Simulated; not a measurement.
# Ir6C6Ca3, PBEsol: a self-consistent calculation at fixed positions

Program: an electronic-structure code (development build), plane waves with its own PAW datasets. The cell is a known structure type with other elements put in, at an estimated volume. It was generated, and needn't be a real material.

## Input

Lengths are in Å, energies in eV and positions fractional. Keys for the starting density, mixing and convergence are left out.

```yaml
crystal:
  lattice:
    - [6.055824, 0.0, 0.0]
    - [-3.027912, 5.2445, 0.0]
    - [0.0, 0.0, 6.441528]
  atoms:
    - { symbol: Ir, position: [0.135, 0.0, 0.1667] }
    - { symbol: Ir, position: [0.0, 0.135, 0.83337] }
    - { symbol: Ir, position: [0.865, 0.865, 0.50003] }
    - { symbol: Ir, position: [0.5198, 0.0, 0.6667] }
    - { symbol: Ir, position: [0.0, 0.5198, 0.33337] }
    - { symbol: Ir, position: [0.4802, 0.4802, 3.0e-05] }
    - { symbol: C, position: [0.2279, 0.8875, 0.4581] }
    - { symbol: C, position: [0.1125, 0.3404, 0.12477] }
    - { symbol: C, position: [0.6596, 0.7721, 0.79143] }
    - { symbol: C, position: [0.8875, 0.2279, 0.5419] }
    - { symbol: C, position: [0.3404, 0.1125, 0.87523] }
    - { symbol: C, position: [0.7721, 0.6596, 0.20857] }
    - { symbol: Ca, position: [0.6034, 0.0, 0.1667] }
    - { symbol: Ca, position: [0.0, 0.6034, 0.83337] }
    - { symbol: Ca, position: [0.3966, 0.3966, 0.50003] }
kpoints:
  mp_grid: { grid: [4, 4, 3], shift: [0.0, 0.0, 0.0] }
magnetization:
  spin_polarized: false
scf:
  occupations: { method: fermi_dirac, width: 0.1264 }
  lower_state_search: "off"
hamiltonian:
  pseudopotentials: { kind: paw }
  xc: pbesol
basis:
  ecutwfc: 420
```

## Result

- Free energy: -77654.6910 eV per cell, -5176.9794 eV per atom (its zero depends on the PAW datasets)
- Energy extrapolated to zero smearing: -77654.5457 eV per cell
- Valence electrons: 156
- k-points at the start of the run: 10
- Spin: not polarised

Electrons near each atom are the smooth valence density's integral over a sphere (radii in Å: Ir 1.40, C 1.06, Ca 1.40). The spheres may overlap, only waves up to 11 Å⁻¹ are summed, and the values aren't ionic charges.

| Atom | Electrons |
|---|---|
| Ir 1 | 16.47 |
| Ir 2 | 16.47 |
| Ir 3 | 16.47 |
| Ir 4 | 16.38 |
| Ir 5 | 16.38 |
| Ir 6 | 16.38 |
| C 7 | 3.83 |
| C 8 | 3.83 |
| C 9 | 3.83 |
| C 10 | 3.83 |
| C 11 | 3.83 |
| C 12 | 3.83 |
| Ca 13 | 8.62 |
| Ca 14 | 8.62 |
| Ca 15 | 8.62 |

Long-wave Fourier components of the smooth valence density, as its integral over the cell times exp(-iG·r), in electrons:

| h k l | d, Å | Re | Im |
|---|---|---|---|
| 0 1 0 | 5.245 | 16.5 | 0.00 |
| 1 0 0 | 5.245 | 16.5 | 0.00 |
| 1 -1 0 | 5.245 | 16.5 | 0.00 |
| 0 1 1 | 4.067 | -0.21 | 0.36 |
| 0 1 -1 | 4.067 | -12.6 | -21.9 |
| 1 0 1 | 4.067 | -12.6 | -21.9 |
| 1 0 -1 | 4.067 | -0.21 | 0.37 |
| 1 -1 1 | 4.067 | 0.42 | 0.00 |
| 1 -1 -1 | 4.067 | 25.2 | 0.00 |
| 1 1 0 | 3.028 | -10.8 | 5.65 |
| 1 -2 0 | 3.028 | -10.8 | 5.65 |
| 2 -1 0 | 3.028 | -10.8 | -5.65 |
| 0 1 2 | 2.744 | -12.8 | -22.2 |
| 0 1 -2 | 2.744 | -12.9 | 22.2 |

This state isn't known to be the ground state.
